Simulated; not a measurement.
# CdSc3C, a composed functional +U: a self-consistent calculation at fixed positions

Program: an electronic-structure code (development build), plane waves with its own PAW datasets. The cell is a known structure type with other elements put in, then strained and with its atoms displaced. It was generated, and needn't be a real material.

## Input

Lengths are in Å, energies in eV and positions fractional. Keys for the starting density, mixing and convergence are left out.

```yaml
crystal:
  lattice:
    - [4.263569, 0.014226, -0.020373]
    - [0.014226, 4.334526, 0.017563]
    - [-0.020373, 0.017563, 4.330405]
  atoms:
    - { symbol: Cd, position: [0.012162, 0.011142, 0.022934] }
    - { symbol: Sc, position: [0.012432, 0.505301, 0.500146] }
    - { symbol: Sc, position: [0.497397, 0.990242, 0.497954] }
    - { symbol: Sc, position: [0.478391, 0.508574, 0.003322] }
    - { symbol: C, position: [0.519491, 0.499139, 0.516367] }
kpoints:
  mp_grid: { grid: [4, 4, 4], shift: [0.0, 0.5, 0.5] }
magnetization:
  spin_polarized: false
scf:
  occupations: { method: fermi_dirac, width: 0.1418 }
  lower_state_search: "off"
hamiltonian:
  pseudopotentials: { kind: paw }
  xc: { exchange: { b88: 0.67, rpbe: 0.33 }, correlation: vwn5 }
  hubbard:
    projectors: all-electron-ortho-atomic
    sites: [{ species: Sc, l: d, u_eff: 2.05 }]
basis:
  ecutwfc: 420
```

## Result

- Free energy: -15066.7405 eV per cell, -3013.3481 eV per atom (its zero depends on the PAW datasets)
- Energy extrapolated to zero smearing: -15066.6140 eV per cell
- Valence electrons: 57
- k-points at the start of the run: 32
- Spin: not polarised

Electrons near each atom are the smooth valence density's integral over a sphere (radii in Å: Cd 1.40, Sc 1.40, C 1.06). The spheres may overlap, only waves up to 11 Å⁻¹ are summed, and the values aren't ionic charges.

| Atom | Electrons |
|---|---|
| Cd 1 | 19.13 |
| Sc 2 | 9.95 |
| Sc 3 | 9.89 |
| Sc 4 | 9.89 |
| C 5 | 4.16 |

Eigenvalues of the Hubbard occupation matrices (for one spin):

- Sc 2 3d: 0.11 0.15 0.15 0.27 0.33
- Sc 3 3d: 0.13 0.15 0.15 0.26 0.31
- Sc 4 3d: 0.13 0.15 0.16 0.25 0.31

Long-wave Fourier components of the smooth valence density, as its integral over the cell times exp(-iG·r), in electrons:

| h k l | d, Å | Re | Im |
|---|---|---|---|
| 0 1 0 | 4.334 | 4.85 | 0.05 |
| 0 0 1 | 4.330 | 4.74 | -2.27 |
| 1 0 0 | 4.263 | 4.91 | -2.70 |
| 0 1 1 | 3.076 | 9.67 | -3.42 |
| 1 0 -1 | 3.053 | 9.96 | 0.40 |
| 0 1 -1 | 3.051 | 9.87 | 1.00 |
| 1 1 0 | 3.050 | 9.76 | -1.58 |
| 1 -1 0 | 3.029 | 9.72 | 1.35 |
| 1 0 1 | 3.024 | 9.50 | -3.61 |
| 1 -1 -1 | 2.497 | 25.4 | 2.21 |
| 1 1 -1 | 2.495 | 25.5 | 0.30 |
| 1 1 1 | 2.492 | 25.0 | -2.66 |
| 1 -1 1 | 2.468 | 25.2 | -0.80 |
| 0 2 0 | 2.167 | 25.2 | -1.65 |

This state isn't known to be the ground state.
